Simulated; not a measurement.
# Sc2Ga5, PBE: a self-consistent calculation at fixed positions

Program: an electronic-structure code (development build), plane waves with its own PAW datasets. The cell is a crystal's, with a point defect. It was generated, and needn't be a real material.

## Input

Lengths are in Å, energies in eV and positions fractional. Keys for the starting density, mixing and convergence are left out.

```yaml
crystal:
  lattice:
    - [8.370255, -0.014798, -0.025548]
    - [-0.007399, 4.212337, -0.000454]
    - [-0.012774, -0.000454, 4.196547]
  atoms:
    - { symbol: Sc, position: [0.008858, 0.988261, 0.010968] }
    - { symbol: Sc, position: [0.502437, 0.977275, 0.973711] }
    - { symbol: Ga, position: [0.005287, 0.501304, 0.503967] }
    - { symbol: Ga, position: [0.502248, 0.473117, 0.483933] }
    - { symbol: Ga, position: [0.251987, 0.998018, 0.516666] }
    - { symbol: Ga, position: [0.752104, 0.012245, 0.501724] }
    - { symbol: Ga, position: [0.239897, 0.494688, 0.999113] }
kpoints:
  mp_grid: { grid: [2, 4, 4], shift: [0.0, 0.5, 0.5] }
magnetization:
  spin_polarized: false
scf:
  occupations: { method: fermi_dirac }
  lower_state_search: "off"
hamiltonian:
  pseudopotentials: { kind: paw }
  xc: pbe
basis:
  ecutwfc: 420
```

## Result

- Free energy: -23189.2191 eV per cell, -3312.7456 eV per atom (its zero depends on the PAW datasets)
- Energy extrapolated to zero smearing: -23189.1444 eV per cell
- Valence electrons: 87
- k-points at the start of the run: 16
- Spin: not polarised

Electrons near each atom are the smooth valence density's integral over a sphere (radii in Å: Sc 1.40, Ga 1.40). The spheres may overlap, only waves up to 11 Å⁻¹ are summed, and the values aren't ionic charges.

| Atom | Electrons |
|---|---|
| Sc 1 | 9.46 |
| Sc 2 | 9.45 |
| Ga 3 | 11.92 |
| Ga 4 | 11.92 |
| Ga 5 | 12.00 |
| Ga 6 | 11.86 |
| Ga 7 | 11.97 |

Long-wave Fourier components of the smooth valence density, as its integral over the cell times exp(-iG·r), in electrons:

| h k l | d, Å | Re | Im |
|---|---|---|---|
| 1 0 0 | 8.370 | 0.77 | -12.9 |
| 0 1 0 | 4.212 | 5.45 | -1.00 |
| 0 0 1 | 4.197 | -15.7 | 1.25 |
| 2 0 0 | 4.185 | 5.34 | -2.93 |
| 1 -1 0 | 3.768 | -1.35 | 8.63 |
| 1 0 -1 | 3.761 | -0.31 | -9.77 |
| 1 1 0 | 3.757 | -0.10 | 11.1 |
| 1 0 1 | 3.742 | 1.66 | -10.8 |
| 2 -1 0 | 2.974 | -14.6 | 0.78 |
| 0 1 -1 | 2.973 | 3.33 | 0.76 |
| 0 1 1 | 2.973 | 2.78 | 5.29 |
| 2 0 -1 | 2.972 | 3.28 | -0.46 |
| 2 1 0 | 2.964 | -14.6 | 2.35 |
| 2 0 1 | 2.954 | 3.13 | -2.81 |

This state isn't known to be the ground state.
